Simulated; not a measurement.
# SrS, PBE: a self-consistent calculation at fixed positions

Program: an electronic-structure code (development build), plane waves with its own PAW datasets. The cell is a known structure type with other elements put in, then strained and with its atoms displaced. It was generated, and needn't be a real material.

## Input

Lengths are in Å, energies in eV and positions fractional. Keys for the starting density, mixing and convergence are left out.

```yaml
crystal:
  lattice:
    - [-0.005483, 3.068009, 3.031816]
    - [3.017146, 0.020902, 3.005431]
    - [3.03217, 3.056648, 0.005878]
  atoms:
    - { symbol: Sr, position: [0.981265, 0.021267, 0.97037] }
    - { symbol: S, position: [0.506713, 0.493528, 0.490642] }
kpoints:
  mp_grid: { grid: [5, 5, 5], shift: [0.5, 0.5, 0.0] }
magnetization:
  spin_polarized: false
scf:
  occupations: { method: fermi_dirac }
  lower_state_search: "off"
hamiltonian:
  pseudopotentials: { kind: paw }
  xc: pbe
basis:
  ecutwfc: 420
```

## Result

- Free energy: -4450.5898 eV per cell, -2225.2949 eV per atom (its zero depends on the PAW datasets)
- Energy extrapolated to zero smearing: -4450.5898 eV per cell
- Valence electrons: 16
- k-points at the start of the run: 63
- Spin: not polarised

Electrons near each atom are the smooth valence density's integral over a sphere (radii in Å: Sr 1.40, S 1.32). The spheres may overlap, only waves up to 11 Å⁻¹ are summed, and the values aren't ionic charges.

| Atom | Electrons |
|---|---|
| Sr 1 | 8.03 |
| S 2 | 5.36 |

Long-wave Fourier components of the smooth valence density, as the integral over the cell of the density times exp(-iG·r), in electrons:

| h k l | d, Å | Re | Im |
|---|---|---|---|
| 1 0 0 | 3.517 | 2.00 | 0.80 |
| 1 1 1 | 3.509 | 1.96 | 0.74 |
| 0 0 1 | 3.500 | 1.94 | 0.81 |
| 0 1 0 | 3.477 | 1.99 | -0.87 |
| 1 0 1 | 3.052 | 7.33 | 1.45 |
| 0 1 1 | 3.027 | 7.44 | 0.52 |
| 1 1 0 | 3.015 | 7.41 | -0.08 |
| 2 1 1 | 2.156 | 3.70 | 0.79 |
| 1 1 2 | 2.153 | 3.62 | 1.08 |
| 1 -1 0 | 2.146 | 3.68 | 0.59 |
| 1 0 -1 | 2.144 | 3.75 | -0.29 |
| 0 1 -1 | 2.134 | 3.58 | -0.86 |
| 1 2 1 | 2.129 | 3.68 | 0.20 |
| 2 1 2 | 1.843 | 1.23 | 0.82 |

This state isn't known to be the ground state.
